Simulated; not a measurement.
# NiF6Pt, HSE06: a self-consistent calculation at fixed positions

Program: an electronic-structure code (development build), plane waves with its own PAW datasets. The cell is strained, with displaced atoms. It was generated, and needn't be a real material.

## Input

Lengths are in Å, energies in eV and positions fractional. Keys for the starting density, mixing and convergence are left out.

```yaml
crystal:
  lattice:
    - [4.88132, 0.034937, 0.0739]
    - [-2.410404, 4.190357, -0.003771]
    - [-2.362221, 1.420576, 4.406668]
  atoms:
    - { symbol: Ni, position: [0.467853, 0.521318, 0.460157] }
    - { symbol: F, position: [0.228252, 0.103749, 0.777959] }
    - { symbol: F, position: [0.850974, 0.369012, 0.730282] }
    - { symbol: F, position: [0.57975, 0.720779, 0.768907] }
    - { symbol: F, position: [0.773764, 0.873844, 0.292871] }
    - { symbol: F, position: [0.107066, 0.601914, 0.246911] }
    - { symbol: F, position: [0.366734, 0.280492, 0.20187] }
    - { symbol: Pt, position: [0.014649, 0.968651, 0.010033] }
kpoints:
  mp_grid: { grid: [3, 3, 2], shift: [0, 0, 0] }
magnetization:
  spin_polarized: false
scf:
  occupations: { method: cold, width: 0.0216 }
hamiltonian:
  pseudopotentials: { kind: paw }
  xc: hse06
basis:
  ecutwfc: 420
```

## Result

The hybrid ran on the mesh above. Its free energy and density were then corrected to a 5×5×4 mesh, by adding the change that a PBE run showed between the two meshes.

- Free energy: -23203.2262 eV per cell, -2900.4033 eV per atom (its zero depends on the PAW datasets)
- Valence electrons: 78
- k-points at the start of the run: 10
- Spin: not polarised

Electrons near each atom are the smooth valence density's integral over a sphere (radii in Å: Ni 1.38, F 0.96, Pt 1.40). The spheres may overlap, only waves up to 11 Å⁻¹ are summed, and the values aren't ionic charges.

| Atom | Electrons |
|---|---|
| Ni 1 | 18.52 |
| F 2 | 7.08 |
| F 3 | 6.71 |
| F 4 | 6.75 |
| F 5 | 6.82 |
| F 6 | 6.93 |
| F 7 | 6.81 |
| Pt 8 | 18.50 |

Long-wave Fourier components of the smooth valence density, as its integral over the cell times exp(-iG·r), in electrons:

| h k l | d, Å | Re | Im |
|---|---|---|---|
| 0 0 1 | 4.431 | 0.11 | -4.26 |
| 1 0 0 | 4.086 | -1.08 | -4.58 |
| 0 1 0 | 3.993 | -4.23 | 4.35 |
| 1 -1 -1 | 3.980 | -1.05 | -4.45 |
| 0 1 1 | 3.580 | 29.8 | 2.38 |
| 1 -1 0 | 3.578 | 31.2 | 1.73 |
| 1 0 -1 | 3.524 | 27.9 | -2.67 |
| 1 0 1 | 2.662 | 15.4 | -1.73 |
| 0 1 -1 | 2.588 | 16.7 | -5.34 |
| 1 -1 -2 | 2.582 | 20.3 | -7.00 |
| 1 1 0 | 2.446 | 10.6 | 0.61 |
| 2 -1 -1 | 2.440 | 2.65 | -1.58 |
| 1 -2 -1 | 2.417 | 5.98 | -0.71 |
| 1 -1 1 | 2.264 | -0.14 | -11.8 |

This state isn't known to be the ground state.
